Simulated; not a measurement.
# Mn2O2, a composed functional: a self-consistent calculation at fixed positions

Program: an electronic-structure code (development build), plane waves with its own PAW datasets. The cell is strained, with displaced atoms. It was generated, and needn't be a real material.

## Input

Lengths are in Å, energies in eV and positions fractional. Keys for the starting density, mixing and convergence are left out.

```yaml
crystal:
  lattice:
    - [-2.186872, -0.020552, 2.217959]
    - [2.194775, -0.025525, 2.225862]
    - [-0.004973, 4.273128, -0.046077]
  atoms:
    - { symbol: Mn, position: [0.031766, 0.995136, 0.99503], spin: -4.5 }
    - { symbol: Mn, position: [0.537818, 0.507554, 0.499992], spin: 4.5 }
    - { symbol: O, position: [0.997612, 0.956962, 0.481017] }
    - { symbol: O, position: [0.470552, 0.501605, 0.008512] }
kpoints:
  mp_grid: { grid: [4, 4, 3], shift: [0, 0, 0] }
magnetization:
  spin_polarized: true
scf:
  occupations: { method: methfessel_paxton, width: 0.0214 }
hamiltonian:
  pseudopotentials: { kind: paw }
  xc: { preset: r2scan0, exx: 0.217 }
basis:
  ecutwfc: 500
```

## Result

The hybrid ran on the mesh above. Its free energy and density were then corrected to a 6×6×4 mesh, by adding the change that an r2SCAN run showed between the two meshes.

- Free energy: -8945.0994 eV per cell, -2236.2748 eV per atom (its zero depends on the PAW datasets)
- Valence electrons: 42
- k-points at the start of the run: 26
- Spin: collinear
- Total spin moment of the cell: about 0.0 μB

Electrons near each atom are the smooth valence density's integral over a sphere (radii in Å: Mn 1.40, O 0.95). The spheres may overlap, only waves up to 11 Å⁻¹ are summed, and the values aren't ionic charges. The spin moments are the program's own, from other spheres that don't overlap.

| Atom | Electrons | Spin moment, μB |
|---|---|---|
| Mn 1 | 14.36 | -4.13 |
| Mn 2 | 14.36 | 4.11 |
| O 3 | 5.81 | 0.09 |
| O 4 | 5.80 | -0.09 |

Long-wave Fourier components of the smooth valence density, as its integral over the cell times exp(-iG·r), in electrons:

| h k l | d, Å | Re | Im |
|---|---|---|---|
| 0 0 1 | 4.272 | 0.02 | -0.54 |
| 0 1 0 | 3.125 | -0.17 | 2.13 |
| 1 0 0 | 3.114 | 0.17 | -0.40 |
| 0 1 -1 | 2.542 | 10.6 | -1.24 |
| 1 0 -1 | 2.533 | 10.2 | -4.86 |
| 0 1 1 | 2.503 | 10.8 | -1.13 |
| 1 0 1 | 2.501 | 10.2 | -4.78 |
| 1 1 0 | 2.221 | 23.2 | -2.18 |
| 1 -1 0 | 2.191 | 23.0 | -3.67 |
| 0 0 2 | 2.136 | 22.8 | 0.94 |
| 1 1 -1 | 1.988 | 0.12 | 0.80 |
| 1 1 1 | 1.954 | 0.45 | 0.28 |
| 1 -1 1 | 1.951 | -0.02 | 0.76 |
| 1 -1 -1 | 1.948 | -0.01 | 1.28 |

This state isn't known to be the ground state.
